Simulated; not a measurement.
# Rh3BLu, a composed functional: a self-consistent calculation at fixed positions

Program: an electronic-structure code (development build), plane waves with its own PAW datasets. The cell is strained, with displaced atoms. It was generated, and needn't be a real material.

## Input

Lengths are in Å, energies in eV and positions fractional. Keys for the starting density, mixing and convergence are left out.

```yaml
crystal:
  lattice:
    - [4.19734, -0.000672, 0.003089]
    - [-0.000672, 4.202792, -0.010665]
    - [0.003089, -0.010665, 4.194029]
  atoms:
    - { symbol: Rh, position: [0.990205, 0.475761, 0.509883] }
    - { symbol: Rh, position: [0.529364, 0.995962, 0.513978] }
    - { symbol: Rh, position: [0.528452, 0.502012, 0.980828] }
    - { symbol: B, position: [0.514659, 0.52702, 0.515791] }
    - { symbol: Lu, position: [0.974399, 0.921563, 0.009887] }
kpoints:
  mp_grid: { grid: [4, 4, 4], shift: [0.5, 0.5, 0.0] }
magnetization:
  spin_polarized: false
scf:
  occupations: { method: fermi_dirac }
  lower_state_search: "off"
hamiltonian:
  pseudopotentials: { kind: paw }
  xc: { exchange: rpbe, correlation: lyp }
basis:
  ecutwfc: 420
```

## Result

- Free energy: -34115.9317 eV per cell, -6823.1863 eV per atom (its zero depends on the PAW datasets)
- Energy extrapolated to zero smearing: -34115.8734 eV per cell
- Valence electrons: 79
- k-points at the start of the run: 32
- Spin: not polarised

Electrons near each atom are the smooth valence density's integral over a sphere (radii in Å: Rh 1.40, B 1.15, Lu 1.40). The spheres may overlap, only waves up to 11 Å⁻¹ are summed, and the values aren't ionic charges.

| Atom | Electrons |
|---|---|
| Rh 1 | 16.50 |
| Rh 2 | 16.51 |
| Rh 3 | 16.57 |
| B 4 | 3.55 |
| Lu 5 | 23.06 |

Long-wave Fourier components of the smooth valence density, as its integral over the cell times exp(-iG·r), in electrons:

| h k l | d, Å | Re | Im |
|---|---|---|---|
| 0 1 0 | 4.203 | 2.64 | 8.43 |
| 1 0 0 | 4.197 | 5.03 | 9.09 |
| 0 0 1 | 4.194 | 4.80 | 2.56 |
| 0 1 -1 | 2.976 | 5.12 | 11.4 |
| 1 -1 0 | 2.970 | 6.99 | -4.03 |
| 1 1 0 | 2.969 | 4.37 | 7.43 |
| 1 0 1 | 2.969 | 7.28 | -0.83 |
| 1 0 -1 | 2.965 | 7.85 | 4.62 |
| 0 1 1 | 2.961 | 6.18 | 7.21 |
| 1 -1 1 | 2.429 | 38.4 | -9.93 |
| 1 1 -1 | 2.426 | 35.5 | 8.99 |
| 1 1 1 | 2.421 | 37.0 | 7.24 |
| 1 -1 -1 | 2.419 | 38.9 | -7.89 |
| 0 2 0 | 2.101 | 29.0 | 13.1 |

This state isn't known to be the ground state.
